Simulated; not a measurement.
# Ag4S8Fe4, a composed functional: a self-consistent calculation at fixed positions

Program: an electronic-structure code (development build), plane waves with its own PAW datasets. The cell is a slab in vacuum. It was generated, and needn't be a real material.

## Input

Lengths are in Å, energies in eV and positions fractional. Keys for the starting density, mixing and convergence are left out.

```yaml
crystal:
  lattice:
    - [6.47351, 0.0, 0.0]
    - [-1.675657, -6.30958, 0.0]
    - [0.0, 0.0, 19.578043]
  atoms:
    - { symbol: Ag, position: [0.099243, 0.113056, 0.047589] }
    - { symbol: Ag, position: [0.649907, 0.591459, 0.250127] }
    - { symbol: Ag, position: [0.152025, 0.59281, 0.150521] }
    - { symbol: Ag, position: [0.661719, 0.135643, 0.34608] }
    - { symbol: S, position: [0.515613, 0.270249, 0.05873] }
    - { symbol: S, position: [0.041195, 0.74059, 0.261431] }
    - { symbol: S, position: [0.02207, 0.228872, 0.149033] }
    - { symbol: S, position: [0.5032, 0.750943, 0.350139] }
    - { symbol: S, position: [0.958089, 0.705724, 0.038828] }
    - { symbol: S, position: [0.49635, 0.195813, 0.244015] }
    - { symbol: S, position: [0.476813, 0.731657, 0.142467] }
    - { symbol: S, position: [0.049997, 0.228001, 0.327987] }
    - { symbol: Fe, position: [0.642699, 0.624361, 0.043449] }
    - { symbol: Fe, position: [0.14763, 0.108474, 0.24938] }
    - { symbol: Fe, position: [0.580371, 0.109189, 0.148633] }
    - { symbol: Fe, position: [0.173388, 0.631432, 0.350437] }
kpoints:
  mp_grid: { grid: [3, 3, 1], shift: [0.0, 0.0, 0.0] }
magnetization:
  spin_polarized: false
scf:
  occupations: { method: fermi_dirac }
  lower_state_search: "off"
hamiltonian:
  pseudopotentials: { kind: paw }
  xc: { exchange: { b88: 0.17, pbe: 0.83 }, correlation: lyp }
basis:
  ecutwfc: 420
```

## Result

- Free energy: -55517.8412 eV per cell, -3469.8651 eV per atom (its zero depends on the PAW datasets)
- Energy extrapolated to zero smearing: -55517.5041 eV per cell
- Valence electrons: 188
- k-points at the start of the run: 5
- Spin: not polarised

Electrons near each atom are the smooth valence density's integral over a sphere (radii in Å: Ag 1.40, S 1.32, Fe 1.40). The spheres may overlap, only waves up to 11 Å⁻¹ are summed, and the values aren't ionic charges.

| Atom | Electrons |
|---|---|
| Ag 1 | 18.08 |
| Ag 2 | 18.04 |
| Ag 3 | 18.44 |
| Ag 4 | 18.09 |
| S 5 | 5.35 |
| S 6 | 5.45 |
| S 7 | 5.49 |
| S 8 | 5.41 |
| S 9 | 5.45 |
| S 10 | 5.66 |
| S 11 | 5.60 |
| S 12 | 5.62 |
| Fe 13 | 15.80 |
| Fe 14 | 16.28 |
| Fe 15 | 15.84 |
| Fe 16 | 15.70 |

Long-wave Fourier components of the smooth valence density, as its integral over the cell times exp(-iG·r), in electrons:

| h k l | d, Å | Re | Im |
|---|---|---|---|
| 0 0 1 | 19.578 | 45.6 | -135 |
| 0 0 2 | 9.789 | -36.4 | -25.4 |
| 0 0 3 | 6.526 | 28.0 | -13.9 |
| 0 1 0 | 6.310 | -1.84 | -2.48 |
| 1 0 0 | 6.257 | -2.29 | -4.15 |
| 0 1 1 | 6.005 | -4.74 | 0.83 |
| 0 1 -1 | 6.005 | 1.03 | -2.44 |
| 1 0 1 | 5.960 | -1.23 | 2.98 |
| 1 0 -1 | 5.960 | 9.00 | -5.82 |
| 0 1 2 | 5.303 | -0.35 | 5.40 |
| 0 1 -2 | 5.303 | 3.32 | -0.53 |
| 1 0 2 | 5.272 | -0.42 | 3.69 |
| 1 0 -2 | 5.272 | 11.9 | 5.21 |
| 1 -1 0 | 5.153 | 0.83 | 0.07 |

This state isn't known to be the ground state.
